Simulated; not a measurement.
# Ag4Cl4Au, r2SCAN with spin-orbit coupling: a self-consistent calculation at fixed positions

Program: an electronic-structure code (development build), plane waves with its own PAW datasets. The cell is a crystal's, with a point defect. It was generated, and needn't be a real material.

## Input

Lengths are in Å, energies in eV and positions fractional. Keys for the starting density, mixing and convergence are left out.

```yaml
crystal:
  lattice:
    - [-5.821508, 0.053699, -0.092613]
    - [0.092613, -0.006083, 5.831902]
    - [2.903361, 5.661892, 2.956174]
  atoms:
    - { symbol: Ag, position: [0.004701, 0.997994, 0.005852] }
    - { symbol: Ag, position: [0.489081, 0.510163, 0.995309] }
    - { symbol: Ag, position: [0.744245, 0.749886, 0.50244] }
    - { symbol: Ag, position: [0.252355, 0.249931, 0.498425] }
    - { symbol: Cl, position: [0.7453, 0.247674, 0.508757] }
    - { symbol: Cl, position: [0.249592, 0.738778, 0.517583] }
    - { symbol: Cl, position: [0.000174, 0.487066, 0.008187] }
    - { symbol: Cl, position: [0.498975, 0.99281, 0.997475] }
    - { symbol: Au, position: [0.325165, 0.182678, 0.252614] }
kpoints:
  mp_grid: { grid: [4, 4, 3], shift: [0.5, 0.5, 0.5] }
magnetization:
  noncollinear: true
  spin_orbit: true
scf:
  occupations: { method: fermi_dirac }
hamiltonian:
  pseudopotentials: { kind: paw_fr }
  xc: r2scan
total_charge: -2
basis:
  ecutwfc: 500
```

## Result

- Free energy: -47832.6170 eV per cell, -5314.7352 eV per atom (its zero depends on the PAW datasets)
- Energy extrapolated to zero smearing: -47832.5796 eV per cell
- Valence electrons: 125
- k-points at the start of the run: 24
- Spin: spinor wavefunctions, with every site's spin moment under 0.01 μB

Electrons near each atom are the smooth valence density's integral over a sphere (radii in Å: Ag 1.40, Cl 1.28, Au 1.40). The spheres may overlap, only waves up to 11 Å⁻¹ are summed, and the values aren't ionic charges.

| Atom | Electrons |
|---|---|
| Ag 1 | 18.10 |
| Ag 2 | 18.13 |
| Ag 3 | 17.99 |
| Ag 4 | 18.59 |
| Cl 5 | 6.32 |
| Cl 6 | 6.31 |
| Cl 7 | 6.54 |
| Cl 8 | 6.27 |
| Au 9 | 18.82 |

Long-wave Fourier components of the smooth valence density, as its integral over the cell times exp(-iG·r), in electrons:

| h k l | d, Å | Re | Im |
|---|---|---|---|
| 0 0 1 | 5.691 | -0.26 | -15.7 |
| 1 0 0 | 5.220 | -8.30 | -15.9 |
| 0 1 0 | 5.192 | 6.37 | -13.5 |
| 0 1 1 | 5.185 | -15.1 | -6.03 |
| 1 0 -1 | 5.142 | 15.4 | -7.25 |
| 1 -1 -1 | 4.185 | 11.3 | 11.4 |
| 1 1 0 | 4.054 | -14.4 | 0.11 |
| 1 -1 0 | 3.395 | 46.5 | -7.89 |
| 1 -1 -2 | 3.348 | 30.1 | 10.7 |
| 1 1 1 | 3.321 | 39.1 | 12.5 |
| 1 1 -1 | 3.284 | 37.8 | -14.1 |
| 1 0 1 | 3.205 | -10.3 | 3.34 |
| 0 1 -1 | 3.182 | 12.0 | 6.78 |
| 0 1 2 | 3.178 | -3.81 | 11.0 |

This state isn't known to be the ground state.
